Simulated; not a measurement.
# I4Cu2Hg, PBE: a self-consistent calculation at fixed positions

Program: an electronic-structure code (development build), plane waves with its own PAW datasets. The cell matches entry 1537361 of the Crystallography Open Database, at 0.973 times its volume per atom.

## Input

Lengths are in Å, energies in eV and positions fractional. Keys for the starting density, mixing and convergence are left out.

```yaml
crystal:
  lattice:
    - [0.0, 6.035898, 0.0]
    - [6.035898, 0.0, 0.0]
    - [3.017949, 3.017949, -6.065127]
  atoms:
    - { symbol: I, position: [0.4, 0.4, 0.74] }
    - { symbol: I, position: [0.6, 0.14, 0.26] }
    - { symbol: I, position: [0.86, 0.86, 0.74] }
    - { symbol: I, position: [0.14, 0.6, 0.26] }
    - { symbol: Cu, position: [0.75, 0.25, 0.5] }
    - { symbol: Cu, position: [0.25, 0.75, 0.5] }
    - { symbol: Hg, position: [0.0, 0.0, 0.0] }
kpoints:
  mp_grid: { grid: [4, 4, 3], shift: [0.5, 0.5, 0.0] }
magnetization:
  spin_polarized: false
scf:
  occupations: { method: fermi_dirac }
  lower_state_search: "off"
hamiltonian:
  pseudopotentials: { kind: paw }
  xc: pbe
basis:
  ecutwfc: 420
```

## Result

- Free energy: -57116.8565 eV per cell, -8159.5509 eV per atom (its zero depends on the PAW datasets)
- Energy extrapolated to zero smearing: -57116.8559 eV per cell
- Valence electrons: 126
- k-points at the start of the run: 16
- Spin: not polarised

Electrons near each atom are the smooth valence density's integral over a sphere (radii in Å: I 1.40, Cu 1.40, Hg 1.40). The spheres may overlap, only waves up to 11 Å⁻¹ are summed, and the values aren't ionic charges.

| Atom | Electrons |
|---|---|
| I 1 | 15.16 |
| I 2 | 15.16 |
| I 3 | 15.16 |
| I 4 | 15.16 |
| Cu 5 | 18.51 |
| Cu 6 | 18.51 |
| Hg 7 | 18.60 |

Long-wave Fourier components of the smooth valence density, as its integral over the cell times exp(-iG·r), in electrons:

| h k l | d, Å | Re | Im |
|---|---|---|---|
| 0 0 1 | 6.065 | -21.4 | 0.00 |
| 0 1 0 | 5.404 | 12.1 | 0.00 |
| 0 1 1 | 5.404 | 12.1 | 0.00 |
| 1 0 0 | 5.404 | 12.1 | 0.00 |
| 1 0 1 | 5.404 | 12.1 | 0.00 |
| 1 1 1 | 4.268 | -16.6 | 0.00 |
| 1 -1 0 | 4.268 | -16.6 | 0.00 |
| 1 1 0 | 3.490 | 44.9 | 44.6 |
| 1 1 2 | 3.490 | 44.9 | -44.6 |
| 1 -1 1 | 3.490 | 44.9 | 44.6 |
| 1 -1 -1 | 3.490 | 44.9 | -44.6 |
| 0 1 2 | 3.359 | 17.7 | 0.00 |
| 0 1 -1 | 3.359 | 17.7 | 0.00 |
| 1 0 2 | 3.359 | 17.7 | 0.00 |

This state isn't known to be the ground state.
